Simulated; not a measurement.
# Ag8Sb8Ba8, a composed functional: a self-consistent calculation at fixed positions

Program: an electronic-structure code (development build), plane waves with its own PAW datasets. The cell is disordered. It was generated, and needn't be a real material.

## Input

Lengths are in Å, energies in eV and positions fractional. Keys for the starting density, mixing and convergence are left out.

```yaml
crystal:
  lattice:
    - [9.16488, 0.792016, -1.515218]
    - [-0.654483, 10.37107, 1.190529]
    - [-0.297498, 0.369619, 8.573394]
  atoms:
    - { symbol: Ag, position: [0.740359, 0.316118, 0.585882] }
    - { symbol: Ag, position: [0.458296, 0.010143, 0.538148] }
    - { symbol: Ag, position: [0.072693, 0.814655, 0.450345] }
    - { symbol: Ag, position: [0.917056, 0.058491, 0.461516] }
    - { symbol: Ag, position: [0.916183, 0.35479, 0.334567] }
    - { symbol: Ag, position: [0.456524, 0.755657, 0.242877] }
    - { symbol: Ag, position: [0.501218, 0.254972, 0.333277] }
    - { symbol: Ag, position: [0.849907, 0.624908, 0.358095] }
    - { symbol: Sb, position: [0.743041, 0.832819, 0.534176] }
    - { symbol: Sb, position: [0.014869, 0.16063, 0.173018] }
    - { symbol: Sb, position: [0.979356, 0.780618, 0.114862] }
    - { symbol: Sb, position: [0.661833, 0.808268, 0.922051] }
    - { symbol: Sb, position: [0.825851, 0.339438, 0.928233] }
    - { symbol: Sb, position: [0.805252, 0.566481, 0.686475] }
    - { symbol: Sb, position: [0.217731, 0.947049, 0.198724] }
    - { symbol: Sb, position: [0.545018, 0.181077, 0.775527] }
    - { symbol: Ba, position: [0.263485, 0.363962, 0.535173] }
    - { symbol: Ba, position: [0.63825, 0.02953, 0.15628] }
    - { symbol: Ba, position: [0.128901, 0.571317, 0.931615] }
    - { symbol: Ba, position: [0.586735, 0.512426, 0.084147] }
    - { symbol: Ba, position: [0.45699, 0.666992, 0.639127] }
    - { symbol: Ba, position: [0.884192, 0.045426, 0.840643] }
    - { symbol: Ba, position: [0.272062, 0.907214, 0.833409] }
    - { symbol: Ba, position: [0.284554, 0.230493, 0.977962] }
kpoints:
  mp_grid: { grid: [2, 2, 2], shift: [0.5, 0.0, 0.5] }
magnetization:
  spin_polarized: false
scf:
  occupations: { method: fermi_dirac }
  lower_state_search: "off"
hamiltonian:
  pseudopotentials: { kind: paw }
  xc: { exchange: rpw86, correlation: vwn5 }
basis:
  ecutwfc: 420
```

## Result

- Free energy: -162838.0245 eV per cell, -6784.9177 eV per atom (its zero depends on the PAW datasets)
- Energy extrapolated to zero smearing: -162837.7698 eV per cell
- Valence electrons: 352
- k-points at the start of the run: 4
- Spin: not polarised

Electrons near each atom are the smooth valence density's integral over a sphere (radii in Å: Ag 1.40, Sb 1.40, Ba 1.40). The spheres may overlap, only waves up to 11 Å⁻¹ are summed, and the values aren't ionic charges.

| Atom | Electrons |
|---|---|
| Ag 1 | 18.02 |
| Ag 2 | 17.99 |
| Ag 3 | 18.00 |
| Ag 4 | 18.03 |
| Ag 5 | 18.00 |
| Ag 6 | 18.03 |
| Ag 7 | 18.06 |
| Ag 8 | 18.00 |
| Sb 9 | 13.13 |
| Sb 10 | 13.26 |
| Sb 11 | 13.19 |
| Sb 12 | 13.23 |
| Sb 13 | 13.21 |
| Sb 14 | 13.21 |
| Sb 15 | 13.20 |
| Sb 16 | 13.25 |
| Ba 17 | 7.35 |
| Ba 18 | 7.42 |
| Ba 19 | 7.40 |
| Ba 20 | 7.39 |
| Ba 21 | 7.42 |
| Ba 22 | 7.48 |
| Ba 23 | 7.41 |
| Ba 24 | 7.46 |

Long-wave Fourier components of the smooth valence density, as the integral over the cell of the density times exp(-iG·r), in electrons:

| h k l | d, Å | Re | Im |
|---|---|---|---|
| 0 1 0 | 10.321 | 31.2 | 1.32 |
| 1 0 0 | 9.142 | 11.8 | 58.5 |
| 0 0 1 | 8.314 | -43.5 | -35.7 |
| 0 1 1 | 7.059 | 4.53 | -6.06 |
| 1 1 0 | 6.969 | 2.00 | -22.7 |
| 1 0 -1 | 6.855 | 16.5 | 3.49 |
| 1 -1 0 | 6.725 | -23.3 | -36.6 |
| 0 1 -1 | 6.015 | -18.1 | 12.4 |
| 1 -1 -1 | 6.015 | 13.9 | 31.4 |
| 1 0 1 | 5.627 | -22.0 | -48.3 |
| 1 1 -1 | 5.448 | 16.3 | 0.17 |
| 1 1 1 | 5.239 | -15.8 | -23.0 |
| 0 2 0 | 5.160 | -44.1 | 18.2 |
| 0 2 1 | 4.743 | 2.11 | 16.9 |

This state isn't known to be the ground state.
